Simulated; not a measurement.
# O8C4H4Lu, PBE: a self-consistent calculation at fixed positions

Program: an electronic-structure code (development build), plane waves with its own PAW datasets. The cell is a crystal's, with a point defect. It was generated, and needn't be a real material.

## Input

Lengths are in Å, energies in eV and positions fractional. Keys for the starting density, mixing and convergence are left out.

```yaml
crystal:
  lattice:
    - [5.609243, 0.017139, 0.000823]
    - [0.019346, 6.344822, -0.005581]
    - [-2.495096, -0.012177, 5.181246]
  atoms:
    - { symbol: O, position: [0.314599, 0.594444, 0.181023] }
    - { symbol: O, position: [0.673441, 0.098077, 0.324812] }
    - { symbol: O, position: [0.672196, 0.404417, 0.827527] }
    - { symbol: O, position: [0.316483, 0.894654, 0.661303] }
    - { symbol: O, position: [0.151663, 0.408861, 0.781697] }
    - { symbol: O, position: [0.820394, 0.900677, 0.705499] }
    - { symbol: O, position: [0.824488, 0.604824, 0.197595] }
    - { symbol: O, position: [0.165599, 0.104465, 0.295768] }
    - { symbol: C, position: [0.373578, 0.490901, 0.009885] }
    - { symbol: C, position: [0.64435, 0.994303, 0.510612] }
    - { symbol: C, position: [0.6439, 0.49161, 0.014486] }
    - { symbol: C, position: [0.350761, 0.990966, 0.499962] }
    - { symbol: H, position: [0.998881, 0.406288, 0.820875] }
    - { symbol: H, position: [0.001851, 0.908777, 0.695672] }
    - { symbol: H, position: [0.982514, 0.596171, 0.171556] }
    - { symbol: H, position: [0.002762, 0.095769, 0.324921] }
    - { symbol: Lu, position: [0.777439, 0.393797, 0.492022] }
kpoints:
  mp_grid: { grid: [4, 3, 4], shift: [0.5, 0.0, 0.0] }
magnetization:
  spin_polarized: false
scf:
  occupations: { method: fermi_dirac }
  lower_state_search: "off"
hamiltonian:
  pseudopotentials: { kind: paw }
  xc: pbe
basis:
  ecutwfc: 420
```

## Result

- Free energy: -20333.9501 eV per cell, -1196.1147 eV per atom (its zero depends on the PAW datasets)
- Energy extrapolated to zero smearing: -20333.8898 eV per cell
- Valence electrons: 93
- k-points at the start of the run: 24
- Spin: not polarised

Electrons near each atom are the smooth valence density's integral over a sphere (radii in Å: O 0.95, C 1.06, H 0.66, Lu 1.40). The spheres may overlap, only waves up to 11 Å⁻¹ are summed, and the values aren't ionic charges.

| Atom | Electrons |
|---|---|
| O 1 | 5.82 |
| O 2 | 5.93 |
| O 3 | 5.97 |
| O 4 | 6.02 |
| O 5 | 6.00 |
| O 6 | 6.06 |
| O 7 | 6.13 |
| O 8 | 5.96 |
| C 9 | 4.79 |
| C 10 | 5.27 |
| C 11 | 5.46 |
| C 12 | 5.37 |
| H 13 | 1.10 |
| H 14 | 0.86 |
| H 15 | 1.05 |
| H 16 | 0.98 |
| Lu 17 | 23.26 |

Long-wave Fourier components of the smooth valence density, as its integral over the cell times exp(-iG·r), in electrons:

| h k l | d, Å | Re | Im |
|---|---|---|---|
| 0 1 0 | 6.345 | -17.9 | -13.5 |
| 0 0 1 | 5.182 | -21.8 | -1.51 |
| 1 0 0 | 5.054 | -0.46 | 21.4 |
| 1 0 -1 | 4.807 | -4.08 | -19.4 |
| 0 1 -1 | 4.017 | -7.45 | 10.9 |
| 0 1 1 | 4.010 | -9.47 | 12.6 |
| 1 1 0 | 3.962 | 9.67 | -17.3 |
| 1 -1 0 | 3.944 | -15.0 | -12.9 |
| 1 1 -1 | 3.843 | -1.09 | 18.2 |
| 1 -1 -1 | 3.820 | 23.4 | 12.1 |
| 0 2 0 | 3.172 | 25.6 | 18.0 |
| 1 0 1 | 3.022 | -2.77 | -15.3 |
| 1 0 -2 | 2.864 | -0.14 | 15.8 |
| 2 0 -1 | 2.800 | 15.8 | -7.07 |

This state isn't known to be the ground state.
